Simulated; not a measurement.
# PaO2, r2SCAN0: a self-consistent calculation at fixed positions

Program: an electronic-structure code (development build), plane waves with its own PAW datasets. The cell is a known structure type with other elements put in, at an estimated volume. It was generated, and needn't be a real material.

## Input

Lengths are in Å, energies in eV and positions fractional. Keys for the starting density, mixing and convergence are left out.

```yaml
crystal:
  lattice:
    - [0.0, 2.793051, 2.793051]
    - [2.793051, 0.0, 2.793051]
    - [2.793051, 2.793051, 0.0]
  atoms:
    - { symbol: Pa, position: [0.0, 0.0, 0.0] }
    - { symbol: O, position: [0.25, 0.25, 0.25] }
    - { symbol: O, position: [0.75, 0.75, 0.75] }
kpoints:
  mp_grid: { grid: [3, 3, 3], shift: [0, 0, 0] }
magnetization:
  spin_polarized: false
scf:
  occupations: { method: methfessel_paxton, width: 0.1674 }
hamiltonian:
  pseudopotentials: { kind: paw }
  xc: r2scan0
basis:
  ecutwfc: 500
```

## Result

The hybrid ran on the mesh above. Its free energy and density were then corrected to a 6×6×6 mesh, by adding the change that an r2SCAN run showed between the two meshes.

- Free energy: -14795.1525 eV per cell, -4931.7175 eV per atom (its zero depends on the PAW datasets)
- Valence electrons: 25
- k-points at the start of the run: 4
- Spin: not polarised

Electrons near each atom are the smooth valence density's integral over a sphere (radii in Å: Pa 1.40, O 0.95). The spheres may overlap, only waves up to 11 Å⁻¹ are summed, and the values aren't ionic charges.

| Atom | Electrons |
|---|---|
| Pa 1 | 9.51 |
| O 2 | 5.77 |
| O 3 | 5.77 |

Long-wave Fourier components of the smooth valence density, as its integral over the cell times exp(-iG·r), in electrons:

| h k l | d, Å | Re | Im |
|---|---|---|---|
| 0 0 1 | 3.225 | 5.22 | 0.00 |
| 0 1 0 | 3.225 | 5.22 | 0.00 |
| 1 0 0 | 3.225 | 5.22 | 0.00 |
| 1 1 1 | 3.225 | 5.22 | 0.00 |
| 0 1 1 | 2.793 | -4.61 | 0.00 |
| 1 0 1 | 2.793 | -4.61 | 0.00 |
| 1 1 0 | 2.793 | -4.61 | 0.00 |
| 0 1 -1 | 1.975 | 7.59 | 0.00 |
| 1 0 -1 | 1.975 | 7.59 | 0.00 |
| 1 1 2 | 1.975 | 7.59 | 0.00 |
| 1 2 1 | 1.975 | 7.59 | 0.00 |
| 1 -1 0 | 1.975 | 7.59 | 0.00 |
| 2 1 1 | 1.975 | 7.59 | 0.00 |
| 0 1 2 | 1.684 | 0.69 | 0.00 |

A later search on this cell and these settings reached a lower state, so the state above isn't the ground state.
